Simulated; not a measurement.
# Ga2Ca2N2, PBEsol: a self-consistent calculation at fixed positions

Program: an electronic-structure code (development build), plane waves with its own PAW datasets. The cell is strained, with displaced atoms. It was generated, and needn't be a real material.

## Input

Lengths are in Å, energies in eV and positions fractional. Keys for the starting density, mixing and convergence are left out.

```yaml
crystal:
  lattice:
    - [3.560087, -0.063179, 0.050919]
    - [-0.063179, 3.554377, -0.048778]
    - [0.107799, -0.103268, 7.758631]
  atoms:
    - { symbol: Ga, position: [0.002177, 0.484665, 0.080709] }
    - { symbol: Ga, position: [0.513587, 0.006221, 0.911197] }
    - { symbol: Ca, position: [0.003846, 0.522734, 0.656925] }
    - { symbol: Ca, position: [0.51074, 0.985945, 0.350044] }
    - { symbol: "N", position: [0.000674, 0.469421, 0.32779] }
    - { symbol: "N", position: [0.486904, 0.982902, 0.659423] }
kpoints:
  mp_grid: { grid: [5, 5, 3], shift: [0.0, 0.5, 0.5] }
magnetization:
  spin_polarized: false
scf:
  occupations: { method: fermi_dirac }
  lower_state_search: "off"
hamiltonian:
  pseudopotentials: { kind: paw }
  xc: pbesol
basis:
  ecutwfc: 420
```

## Result

- Free energy: -11835.2884 eV per cell, -1972.5481 eV per atom (its zero depends on the PAW datasets)
- Energy extrapolated to zero smearing: -11835.2676 eV per cell
- Valence electrons: 56
- k-points at the start of the run: 38
- Spin: not polarised

Electrons near each atom are the smooth valence density's integral over a sphere (radii in Å: Ga 1.40, Ca 1.40, N 1.02). The spheres may overlap, only waves up to 11 Å⁻¹ are summed, and the values aren't ionic charges.

| Atom | Electrons |
|---|---|
| Ga 1 | 12.15 |
| Ga 2 | 12.11 |
| Ca 3 | 8.63 |
| Ca 4 | 8.64 |
| N 5 | 4.74 |
| N 6 | 4.75 |

Long-wave Fourier components of the smooth valence density, as its integral over the cell times exp(-iG·r), in electrons:

| h k l | d, Å | Re | Im |
|---|---|---|---|
| 0 0 1 | 7.754 | 5.84 | 0.56 |
| 0 0 2 | 3.877 | 1.16 | 0.39 |
| 1 0 0 | 3.557 | 0.05 | 0.64 |
| 0 1 0 | 3.552 | 0.14 | -0.19 |
| 1 0 1 | 3.268 | 0.96 | -5.47 |
| 0 1 -1 | 3.262 | 0.77 | -7.81 |
| 1 0 -1 | 3.200 | 0.53 | 6.57 |
| 0 1 1 | 3.197 | -2.21 | 4.20 |
| 1 0 2 | 2.658 | -1.50 | -18.4 |
| 0 1 -2 | 2.654 | -0.56 | -19.5 |
| 1 0 -2 | 2.586 | 1.28 | 18.8 |
| 0 1 2 | 2.585 | 0.68 | 17.6 |
| 0 0 3 | 2.585 | 15.5 | 0.11 |
| 1 -1 0 | 2.559 | -31.9 | 2.12 |

This state isn't known to be the ground state.
